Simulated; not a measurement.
# Bi2Ag2K4, PBE: a self-consistent calculation at fixed positions

Program: an electronic-structure code (development build), plane waves with its own PAW datasets. The cell matches entry 7209319 of the Crystallography Open Database, at 1.035 times its volume per atom.

## Input

Lengths are in Å, energies in eV and positions fractional. Keys for the starting density, mixing and convergence are left out.

```yaml
crystal:
  lattice:
    - [5.340561, 4.238059, 0.0]
    - [5.340561, -4.238059, 0.0]
    - [0.0, 0.0, -6.402604]
  atoms:
    - { symbol: Bi, position: [0.2302, 0.7698, 0.75] }
    - { symbol: Bi, position: [0.7698, 0.2302, 0.25] }
    - { symbol: Ag, position: [0.496, 0.496, 0.0] }
    - { symbol: Ag, position: [0.504, 0.504, 0.5] }
    - { symbol: K, position: [0.678, 0.976, 0.737] }
    - { symbol: K, position: [0.322, 0.024, 0.237] }
    - { symbol: K, position: [0.976, 0.678, 0.263] }
    - { symbol: K, position: [0.024, 0.322, 0.763] }
kpoints:
  mp_grid: { grid: [3, 3, 3], shift: [0.5, 0.5, 0.0] }
magnetization:
  spin_polarized: false
scf:
  occupations: { method: fermi_dirac }
  lower_state_search: "off"
hamiltonian:
  pseudopotentials: { kind: paw }
  xc: pbe
basis:
  ecutwfc: 420
```

## Result

- Free energy: -46128.0759 eV per cell, -5766.0095 eV per atom (its zero depends on the PAW datasets)
- Energy extrapolated to zero smearing: -46128.0752 eV per cell
- Valence electrons: 104
- k-points at the start of the run: 8
- Spin: not polarised

Electrons near each atom are the smooth valence density's integral over a sphere (radii in Å: Bi 1.40, Ag 1.40, K 1.40). The spheres may overlap, only waves up to 11 Å⁻¹ are summed, and the values aren't ionic charges.

| Atom | Electrons |
|---|---|
| Bi 1 | 12.94 |
| Bi 2 | 12.94 |
| Ag 3 | 18.00 |
| Ag 4 | 18.00 |
| K 5 | 7.83 |
| K 6 | 7.83 |
| K 7 | 7.83 |
| K 8 | 7.83 |

Long-wave Fourier components of the smooth valence density, as its integral over the cell times exp(-iG·r), in electrons:

| h k l | d, Å | Re | Im |
|---|---|---|---|
| 0 1 0 | 6.639 | -23.0 | 0.00 |
| 1 0 0 | 6.639 | -23.0 | 0.00 |
| 1 1 0 | 5.341 | 41.2 | 0.00 |
| 0 1 1 | 4.609 | -12.4 | -1.94 |
| 0 1 -1 | 4.609 | 12.4 | -1.94 |
| 1 0 1 | 4.609 | 12.4 | -1.94 |
| 1 0 -1 | 4.609 | -12.4 | -1.94 |
| 1 -1 0 | 4.238 | 2.08 | 0.00 |
| 1 1 1 | 4.101 | 0.00 | -0.18 |
| 1 1 -1 | 4.101 | 0.00 | -0.18 |
| 1 -1 1 | 3.534 | -17.2 | 0.00 |
| 1 -1 -1 | 3.534 | 17.2 | 0.00 |
| 0 2 0 | 3.320 | 13.8 | 0.00 |
| 2 0 0 | 3.320 | 13.8 | 0.00 |

This state isn't known to be the ground state.
